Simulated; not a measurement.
# SCPH, PBE: a self-consistent calculation at fixed positions

Program: an electronic-structure code (development build), plane waves with its own PAW datasets. The system is an isolated atom, molecule or cluster in a periodic box.

## Input

Lengths are in Å, energies in eV and positions fractional. Keys for the starting density, mixing and convergence are left out.

```yaml
crystal:
  lattice:
    - [11.187557, 0.0, 0.0]
    - [0.0, 10.547155, 0.0]
    - [0.0, 0.0, 10.615633]
  atoms:
    - { symbol: S, position: [0.387184724, 0.466797145, 0.408044549] }
    - { symbol: C, position: [0.509149946, 0.426399917, 0.505894766] }
    - { symbol: P, position: [0.612815276, 0.410693797, 0.591955451] }
    - { symbol: H, position: [0.391476754, 0.589306203, 0.421136479] }
kpoints:
  mp_grid: { grid: [1, 1, 1], shift: [0.0, 0.0, 0.0] }
magnetization:
  spin_polarized: false
scf:
  occupations: { method: fixed }
  lower_state_search: "off"
hamiltonian:
  pseudopotentials: { kind: paw }
  xc: pbe
basis:
  ecutwfc: 420
```

## Result

- Free energy: -1921.8434 eV per cell, -480.4608 eV per atom (its zero depends on the PAW datasets)
- Valence electrons: 16
- k-points at the start of the run: 1
- Spin: not polarised

Electrons near each atom are the smooth valence density's integral over a sphere (radii in Å: S 1.32, C 1.06, P 1.39, H 0.66). The spheres may overlap, only waves up to 11 Å⁻¹ are summed, and the values aren't ionic charges.

| Atom | Electrons |
|---|---|
| S 1 | 5.69 |
| C 2 | 4.15 |
| P 3 | 5.12 |
| H 4 | 0.80 |

Long-wave Fourier components of the smooth valence density, as its integral over the cell times exp(-iG·r), in electrons:

| h k l | d, Å | Re | Im |
|---|---|---|---|
| 1 0 0 | 11.188 | -12.4 | -1.00 |
| 0 0 1 | 10.616 | -13.2 | -0.83 |
| 0 1 0 | 10.547 | -13.6 | -4.91 |
| 1 0 1 | 7.701 | 6.75 | 1.41 |
| 1 0 -1 | 7.701 | 13.9 | 0.20 |
| 1 1 0 | 7.674 | 11.7 | 5.16 |
| 1 -1 0 | 7.674 | 9.44 | -2.57 |
| 0 1 1 | 7.482 | 12.1 | 5.14 |
| 0 1 -1 | 7.482 | 10.3 | 2.98 |
| 1 1 1 | 6.219 | -7.30 | -4.10 |
| 1 1 -1 | 6.219 | -12.1 | -4.48 |
| 1 -1 1 | 6.219 | -4.20 | 0.47 |
| 1 -1 -1 | 6.219 | -11.6 | 3.98 |
| 2 0 0 | 5.594 | 4.90 | 1.34 |

This state isn't known to be the ground state.
